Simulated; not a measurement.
# Ag2Er2, PBE: a self-consistent calculation at fixed positions

Program: an electronic-structure code (development build), plane waves with its own PAW datasets. The cell matches entry 1509303 of the Crystallography Open Database, at 0.973 times its volume per atom.

## Input

Lengths are in Å, energies in eV and positions fractional. Keys for the starting density, mixing and convergence are left out.

```yaml
crystal:
  lattice:
    - [3.54112994, 3.54112994, 0.0]
    - [3.54112994, -3.54112994, 0.0]
    - [0.0, 0.0, 3.54112994]
  atoms:
    - { symbol: Ag, position: [0.0, 0.0, 0.0] }
    - { symbol: Ag, position: [0.5, 0.5, 0.0] }
    - { symbol: Er, position: [0.0, 0.5, 0.5], spin: 3.0 }
    - { symbol: Er, position: [0.5, 0.0, 0.5], spin: -3.0 }
kpoints:
  mp_grid: { grid: [4, 4, 5], shift: [0.0, 0.0, 0.0] }
magnetization:
  spin_polarized: true
scf:
  occupations: { method: fermi_dirac, width: 0.1449 }
hamiltonian:
  pseudopotentials: { kind: paw }
  xc: pbe
basis:
  ecutwfc: 420
```

## Result

- Free energy: -39357.1429 eV per cell, -9839.2857 eV per atom (its zero depends on the PAW datasets)
- Energy extrapolated to zero smearing: -39356.8768 eV per cell
- Valence electrons: 82
- k-points at the start of the run: 42 (the crystal's symmetry wasn't imposed)
- Spin: collinear
- Total spin moment of the cell: about 0.0 μB

Electrons near each atom are the smooth valence density's integral over a sphere (radii in Å: Ag 1.40, Er 1.40). The spheres may overlap, only waves up to 11 Å⁻¹ are summed, and the values aren't ionic charges. The spin moments are the program's own, from other spheres that don't overlap.

| Atom | Electrons | Spin moment, μB |
|---|---|---|
| Ag 1 | 18.18 | 0.00 |
| Ag 2 | 18.18 | 0.00 |
| Er 3 | 19.96 | 2.52 |
| Er 4 | 19.96 | -2.52 |

Long-wave Fourier components of the smooth valence density, as its integral over the cell times exp(-iG·r), in electrons:

| h k l | d, Å | Re | Im |
|---|---|---|---|
| 0 0 1 | 3.541 | -3.76 | 0.00 |
| 1 1 0 | 3.541 | -3.74 | 0.00 |
| 1 -1 0 | 3.541 | -3.74 | 0.00 |
| 0 2 0 | 2.504 | 47.0 | 0.00 |
| 1 1 1 | 2.504 | 47.0 | 0.00 |
| 1 1 -1 | 2.504 | 47.0 | 0.00 |
| 1 -1 1 | 2.504 | 47.0 | 0.00 |
| 1 -1 -1 | 2.504 | 47.0 | 0.00 |
| 2 0 0 | 2.504 | 47.0 | 0.00 |
| 0 2 1 | 2.045 | -4.09 | 0.00 |
| 0 2 -1 | 2.045 | -4.09 | 0.00 |
| 2 0 1 | 2.045 | -4.09 | 0.00 |
| 2 0 -1 | 2.045 | -4.09 | 0.00 |
| 0 0 2 | 1.771 | 31.3 | 0.00 |

This state isn't known to be the ground state. An open f shell has many self-consistent states, and a run often ends in a higher one.
